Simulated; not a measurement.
# YGa2Fe2O5Mn3N, PBE: a self-consistent calculation at fixed positions

Program: an electronic-structure code (development build), plane waves with its own PAW datasets. The cell is a stack of two films. It was generated, and needn't be a real material.

## Input

Lengths are in Å, energies in eV and positions fractional. Keys for the starting density, mixing and convergence are left out.

```yaml
crystal:
  lattice:
    - [3.793068, -0.019796, 0.095778]
    - [-0.01976, 3.744943, -0.033715]
    - [0.290353, -0.102394, 11.915079]
  atoms:
    - { symbol: "Y", position: [0.508923, 0.55892, 0.372887] }
    - { symbol: Ga, position: [0.513339, 0.548347, 0.081979] }
    - { symbol: Fe, position: [0.015768, 0.058392, 0.233761], spin: 4.0 }
    - { symbol: Fe, position: [0.998358, 0.084088, 0.508331], spin: 4.0 }
    - { symbol: O, position: [0.985496, 0.057043, 0.078757] }
    - { symbol: O, position: [0.020187, 0.573004, 0.258954] }
    - { symbol: O, position: [0.020174, 0.56594, 0.481059] }
    - { symbol: O, position: [0.515635, 0.064648, 0.25801] }
    - { symbol: O, position: [0.508103, 0.077559, 0.479602] }
    - { symbol: Ga, position: [0.134239, 0.09078, 0.906774] }
    - { symbol: Mn, position: [0.636618, 0.602413, 0.906143], spin: 4.5 }
    - { symbol: Mn, position: [0.642433, 0.091405, 0.727776], spin: 4.5 }
    - { symbol: Mn, position: [0.127158, 0.610501, 0.732035], spin: 4.5 }
    - { symbol: "N", position: [0.636876, 0.586569, 0.723058] }
kpoints:
  mp_grid: { grid: [5, 5, 2], shift: [0.0, 0.0, 0.0] }
magnetization:
  spin_polarized: true
scf:
  occupations: { method: fermi_dirac }
hamiltonian:
  pseudopotentials: { kind: paw }
  xc: pbe
basis:
  ecutwfc: 420
```

## Result

- Free energy: -35294.1930 eV per cell, -2521.0138 eV per atom (its zero depends on the PAW datasets)
- Energy extrapolated to zero smearing: -35294.0422 eV per cell
- Valence electrons: 149
- k-points at the start of the run: 26
- Spin: collinear
- Total spin moment of the cell: about 9.1 μB

Electrons near each atom are the smooth valence density's integral over a sphere (radii in Å: Y 1.40, Ga 1.40, Fe 1.40, O 0.95, Mn 1.40, N 1.02). The spheres may overlap, only waves up to 11 Å⁻¹ are summed, and the values aren't ionic charges. The spin moments are the program's own, from other spheres that don't overlap.

| Atom | Electrons | Spin moment, μB |
|---|---|---|
| Y 1 | 9.23 | 0.00 |
| Ga 2 | 11.88 | 0.01 |
| Fe 3 | 16.73 | 2.63 |
| Fe 4 | 16.27 | 2.46 |
| O 5 | 5.59 | 0.24 |
| O 6 | 5.75 | 0.11 |
| O 7 | 5.76 | 0.11 |
| O 8 | 5.75 | 0.11 |
| O 9 | 5.74 | 0.13 |
| Ga 10 | 12.16 | -0.03 |
| Mn 11 | 14.66 | 2.67 |
| Mn 12 | 15.03 | 2.28 |
| Mn 13 | 14.91 | -2.53 |
| N 14 | 5.13 | -0.03 |

Long-wave Fourier components of the smooth valence density, as its integral over the cell times exp(-iG·r), in electrons:

| h k l | d, Å | Re | Im |
|---|---|---|---|
| 0 0 1 | 11.903 | 0.79 | 4.51 |
| 0 0 2 | 5.951 | -11.8 | 8.65 |
| 0 0 3 | 3.967 | -12.1 | -3.16 |
| 1 0 0 | 3.789 | 10.8 | 5.09 |
| 0 1 0 | 3.744 | 8.21 | -2.64 |
| 1 0 1 | 3.664 | -16.0 | -5.38 |
| 0 1 -1 | 3.590 | -4.27 | 13.7 |
| 1 0 -1 | 3.560 | -6.34 | 7.77 |
| 0 1 1 | 3.554 | -15.3 | -0.74 |
| 1 0 2 | 3.271 | 0.11 | -6.25 |
| 0 1 -2 | 3.194 | 2.11 | 0.92 |
| 0 1 2 | 3.145 | -4.28 | -8.87 |
| 1 0 -2 | 3.127 | -1.97 | 3.95 |
| 0 0 4 | 2.976 | 33.7 | 17.9 |

This state isn't known to be the ground state.
